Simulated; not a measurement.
# Ti2N2Cl2, a composed functional: a self-consistent calculation at fixed positions

Program: an electronic-structure code (development build), plane waves with its own PAW datasets. The cell is a known structure type with other elements put in, at an estimated volume. It was generated, and needn't be a real material.

## Input

Lengths are in Å, energies in eV and positions fractional. Keys for the starting density, mixing and convergence are left out.

```yaml
crystal:
  lattice:
    - [3.63030228, 0.0, 0.0]
    - [0.0, 3.34271594, 0.0]
    - [0.0, 0.0, 8.17608934]
  atoms:
    - { symbol: Ti, position: [0.25, 0.75, 0.1108], spin: 1.0 }
    - { symbol: Ti, position: [0.75, 0.25, 0.8892], spin: 1.0 }
    - { symbol: "N", position: [0.25, 0.25, 0.945], spin: 0.0 }
    - { symbol: "N", position: [0.75, 0.75, 0.055], spin: 0.0 }
    - { symbol: Cl, position: [0.25, 0.25, 0.328], spin: 0.0 }
    - { symbol: Cl, position: [0.75, 0.75, 0.672], spin: 0.0 }
kpoints:
  mp_grid: { grid: [3, 3, 1], shift: [0, 0, 0] }
magnetization:
  spin_polarized: true
scf:
  occupations: { method: cold, width: 0.1284 }
hamiltonian:
  pseudopotentials: { kind: paw }
  xc:
    exchange: hjs_pbesol
    correlation: pbesol
    exx: { coeff: 0.173, omega: 0.207 }
basis:
  ecutwfc: 420
```

## Result

The hybrid ran on the mesh above. Its free energy and density were then corrected to a 5×5×3 mesh, by adding the change that a PBEsol run showed between the two meshes.

- Free energy: -7856.1081 eV per cell, -1309.3513 eV per atom (its zero depends on the PAW datasets)
- Valence electrons: 48
- k-points at the start of the run: 4
- Spin: collinear, with every site's spin moment under 0.01 μB

Electrons near each atom are the smooth valence density's integral over a sphere (radii in Å: Ti 1.40, N 1.02, Cl 1.28). The spheres may overlap, only waves up to 11 Å⁻¹ are summed, and the values aren't ionic charges.

| Atom | Electrons |
|---|---|
| Ti 1 | 11.68 |
| Ti 2 | 11.68 |
| N 3 | 5.08 |
| N 4 | 5.08 |
| Cl 5 | 6.24 |
| Cl 6 | 6.24 |

Long-wave Fourier components of the smooth valence density, as its integral over the cell times exp(-iG·r), in electrons:

| h k l | d, Å | Re | Im |
|---|---|---|---|
| 0 0 1 | 8.176 | 19.8 | 0.00 |
| 0 0 2 | 4.088 | 4.18 | 0.00 |
| 1 0 1 | 3.318 | -14.2 | 0.00 |
| 1 0 -1 | 3.318 | 14.2 | 0.00 |
| 0 1 1 | 3.094 | 5.27 | 0.00 |
| 0 1 -1 | 3.094 | -5.27 | 0.00 |
| 0 0 3 | 2.725 | 2.75 | 0.00 |
| 1 0 2 | 2.715 | -4.02 | 0.00 |
| 1 0 -2 | 2.715 | 4.02 | 0.00 |
| 0 1 2 | 2.588 | 20.9 | 0.00 |
| 0 1 -2 | 2.588 | -20.9 | 0.00 |
| 1 1 0 | 2.459 | 1.35 | 0.00 |
| 1 -1 0 | 2.459 | -1.35 | 0.00 |
| 1 1 1 | 2.355 | 5.77 | 0.00 |

This state isn't known to be the ground state.
